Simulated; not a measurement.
# FeI2Cr2S4Ag2, r2SCAN: a self-consistent calculation at fixed positions

Program: an electronic-structure code (development build), plane waves with its own PAW datasets. The cell is a stack of two films. It was generated, and needn't be a real material.

## Input

Lengths are in Å, energies in eV and positions fractional. Keys for the starting density, mixing and convergence are left out.

```yaml
crystal:
  lattice:
    - [7.804425, 0.132731, -0.175665]
    - [0.068068, 3.859462, 0.030705]
    - [-0.219294, 0.074745, 9.197072]
  atoms:
    - { symbol: Fe, position: [0.026511, 0.595937, 0.296507] }
    - { symbol: I, position: [0.272304, 0.479201, 0.087279] }
    - { symbol: I, position: [0.745851, 0.952707, 0.186463] }
    - { symbol: Cr, position: [0.597823, 0.353044, 0.487415] }
    - { symbol: Cr, position: [0.795084, 0.86505, 0.77026] }
    - { symbol: S, position: [0.392824, 0.763591, 0.467792] }
    - { symbol: S, position: [0.573325, 0.383132, 0.73132] }
    - { symbol: S, position: [0.795173, 0.803385, 0.483568] }
    - { symbol: S, position: [0.980791, 0.412739, 0.806467] }
    - { symbol: Ag, position: [0.279435, 0.397763, 0.644069] }
    - { symbol: Ag, position: [0.443533, 0.829692, 0.938906] }
kpoints:
  mp_grid: { grid: [3, 5, 2], shift: [0.5, 0.5, 0.5] }
magnetization:
  spin_polarized: false
scf:
  occupations: { method: fermi_dirac }
  lower_state_search: "off"
hamiltonian:
  pseudopotentials: { kind: paw }
  xc: r2scan
basis:
  ecutwfc: 500
```

## Result

- Free energy: -45132.4279 eV per cell, -4102.9480 eV per atom (its zero depends on the PAW datasets)
- Energy extrapolated to zero smearing: -45132.1668 eV per cell
- Valence electrons: 140
- k-points at the start of the run: 15
- Spin: not polarised

Electrons near each atom are the smooth valence density's integral over a sphere (radii in Å: Fe 1.40, I 1.40, Cr 1.40, S 1.32, Ag 1.40). The spheres may overlap, only waves up to 11 Å⁻¹ are summed, and the values aren't ionic charges.

| Atom | Electrons |
|---|---|
| Fe 1 | 14.95 |
| I 2 | 15.21 |
| I 3 | 15.06 |
| Cr 4 | 13.38 |
| Cr 5 | 13.02 |
| S 6 | 5.38 |
| S 7 | 5.44 |
| S 8 | 5.30 |
| S 9 | 5.23 |
| Ag 10 | 18.06 |
| Ag 11 | 18.08 |

Long-wave Fourier components of the smooth valence density, as its integral over the cell times exp(-iG·r), in electrons:

| h k l | d, Å | Re | Im |
|---|---|---|---|
| 0 0 1 | 9.189 | -0.11 | 4.40 |
| 1 0 0 | 7.794 | -16.7 | -1.20 |
| 1 0 -1 | 6.086 | -8.43 | 6.91 |
| 1 0 1 | 5.811 | 1.17 | -23.8 |
| 0 0 2 | 4.594 | -5.90 | -9.45 |
| 1 0 -2 | 4.042 | -18.8 | -20.7 |
| 2 0 0 | 3.897 | -16.2 | 12.8 |
| 1 0 2 | 3.879 | -47.6 | -13.6 |
| 0 1 0 | 3.857 | -19.5 | 15.7 |
| 2 0 -1 | 3.650 | 12.7 | 19.7 |
| 0 1 1 | 3.579 | 23.4 | 18.0 |
| 0 1 -1 | 3.535 | 7.97 | 15.8 |
| 2 0 1 | 3.529 | -14.4 | 10.0 |
| 1 1 0 | 3.507 | -16.4 | 39.1 |

This state isn't known to be the ground state.
